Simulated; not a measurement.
# Ru3TmB2, PBE: a self-consistent calculation at fixed positions

Program: an electronic-structure code (development build), plane waves with its own PAW datasets. The cell is strained, with displaced atoms. It was generated, and needn't be a real material.

## Input

Lengths are in Å, energies in eV and positions fractional. Keys for the starting density, mixing and convergence are left out.

```yaml
crystal:
  lattice:
    - [2.812577, 4.781683, 0.040716]
    - [-2.697557, 4.715276, 0.113825]
    - [-0.040323, 0.049212, 2.994659]
  atoms:
    - { symbol: Ru, position: [0.507686, 0.499831, 0.495475], spin: 2.0 }
    - { symbol: Ru, position: [0.491725, 0.993378, 0.493422], spin: 2.0 }
    - { symbol: Ru, position: [0.983674, 0.515521, 0.485861], spin: 2.0 }
    - { symbol: Tm, position: [0.99339, 0.996347, 0.956537], spin: 2.0 }
    - { symbol: B, position: [0.327717, 0.301173, 0.976424] }
    - { symbol: B, position: [0.642474, 0.680785, 0.018519] }
kpoints:
  mp_grid: { grid: [4, 4, 6], shift: [0.5, 0.0, 0.0] }
magnetization:
  spin_polarized: true
scf:
  occupations: { method: fermi_dirac, width: 0.0129 }
hamiltonian:
  pseudopotentials: { kind: paw }
  xc: pbe
basis:
  ecutwfc: 420
```

## Result

- Free energy: -30861.2863 eV per cell, -5143.5477 eV per atom (its zero depends on the PAW datasets)
- Energy extrapolated to zero smearing: -30861.2831 eV per cell
- Valence electrons: 77
- k-points at the start of the run: 48
- Spin: collinear
- Total spin moment of the cell: about 1.8 μB

Electrons near each atom are the smooth valence density's integral over a sphere (radii in Å: Ru 1.40, Tm 1.40, B 1.15). The spheres may overlap, only waves up to 11 Å⁻¹ are summed, and the values aren't ionic charges. The spin moments are the program's own, from other spheres that don't overlap.

| Atom | Electrons | Spin moment, μB |
|---|---|---|
| Ru 1 | 15.51 | 0.10 |
| Ru 2 | 15.74 | 0.06 |
| Ru 3 | 15.44 | 0.09 |
| Tm 4 | 20.94 | 1.53 |
| B 5 | 3.11 | -0.01 |
| B 6 | 3.36 | -0.01 |

Long-wave Fourier components of the smooth valence density, as its integral over the cell times exp(-iG·r), in electrons:

| h k l | d, Å | Re | Im |
|---|---|---|---|
| 1 0 0 | 4.816 | 3.87 | 1.87 |
| 1 1 0 | 4.745 | 3.85 | -1.04 |
| 0 1 0 | 4.713 | 4.75 | 2.14 |
| 0 0 1 | 2.993 | -11.0 | 2.75 |
| 2 1 0 | 2.773 | 8.12 | 3.38 |
| 1 -1 0 | 2.754 | 8.37 | -1.94 |
| 1 2 0 | 2.714 | 8.05 | 0.22 |
| 0 1 1 | 2.573 | 21.4 | 3.63 |
| 1 1 1 | 2.570 | 20.1 | 6.52 |
| 1 0 -1 | 2.550 | 20.5 | -4.01 |
| 1 0 1 | 2.534 | 20.7 | 3.34 |
| 1 1 -1 | 2.494 | 20.7 | -2.67 |
| 0 1 -1 | 2.482 | 20.2 | -5.16 |
| 2 0 0 | 2.408 | 35.2 | 2.57 |

This state isn't known to be the ground state. An open f shell has many self-consistent states, and a run often ends in a higher one.
